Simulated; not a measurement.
# NiAg2O2, a composed functional: a self-consistent calculation at fixed positions

Program: an electronic-structure code (development build), plane waves with its own PAW datasets. The cell matches entry 1509683 of the Crystallography Open Database, at 0.985 times its volume per atom.

## Input

Lengths are in Å, energies in eV and positions fractional. Keys for the starting density, mixing and convergence are left out.

```yaml
crystal:
  lattice:
    - [2.904193, 0.0, 0.0]
    - [-1.452097, 2.515107, 0.0]
    - [-1.452097, 0.838369, 7.968878]
  atoms:
    - { symbol: Ni, position: [0.0, 0.0, 0.0] }
    - { symbol: Ag, position: [0.21395, 0.78605, 0.64185] }
    - { symbol: Ag, position: [0.78605, 0.21395, 0.35815] }
    - { symbol: O, position: [0.37589, 0.62411, 0.12767] }
    - { symbol: O, position: [0.62411, 0.37589, 0.87233] }
kpoints:
  mp_grid: { grid: [7, 7, 3], shift: [0.5, 0.5, 0.0] }
magnetization:
  spin_polarized: false
scf:
  occupations: { method: cold, width: 0.0161 }
  lower_state_search: "off"
hamiltonian:
  pseudopotentials: { kind: paw }
  xc: { exchange: { pbe: 0.79, b88: 0.21 }, correlation: lyp }
basis:
  ecutwfc: 420
```

## Result

- Free energy: -22158.2877 eV per cell, -4431.6575 eV per atom (its zero depends on the PAW datasets)
- Energy extrapolated to zero smearing: -22158.2876 eV per cell
- Valence electrons: 68
- k-points at the start of the run: 44
- Spin: not polarised

Electrons near each atom are the smooth valence density's integral over a sphere (radii in Å: Ni 1.38, Ag 1.40, O 0.95). The spheres may overlap, only waves up to 11 Å⁻¹ are summed, and the values aren't ionic charges.

| Atom | Electrons |
|---|---|
| Ni 1 | 18.38 |
| Ag 2 | 18.10 |
| Ag 3 | 18.10 |
| O 4 | 5.64 |
| O 5 | 5.64 |

Long-wave Fourier components of the smooth valence density, as its integral over the cell times exp(-iG·r), in electrons:

| h k l | d, Å | Re | Im |
|---|---|---|---|
| 0 0 1 | 7.969 | 2.75 | 0.00 |
| 0 0 2 | 3.984 | 8.55 | 0.00 |
| 0 0 3 | 2.656 | 27.0 | 0.00 |
| 0 1 0 | 2.501 | 11.7 | 0.00 |
| 1 0 0 | 2.501 | 11.7 | 0.00 |
| 1 -1 -1 | 2.501 | 11.7 | 0.00 |
| 0 1 1 | 2.461 | -6.98 | 0.00 |
| 1 0 -1 | 2.461 | -6.98 | 0.00 |
| 1 -1 0 | 2.461 | -6.98 | 0.00 |
| 0 1 -1 | 2.318 | 16.9 | 0.00 |
| 1 0 1 | 2.318 | 16.9 | 0.00 |
| 1 -1 -2 | 2.318 | 16.9 | 0.00 |
| 0 1 2 | 2.226 | 33.8 | 0.00 |
| 1 0 -2 | 2.226 | 33.8 | 0.00 |

This state isn't known to be the ground state.
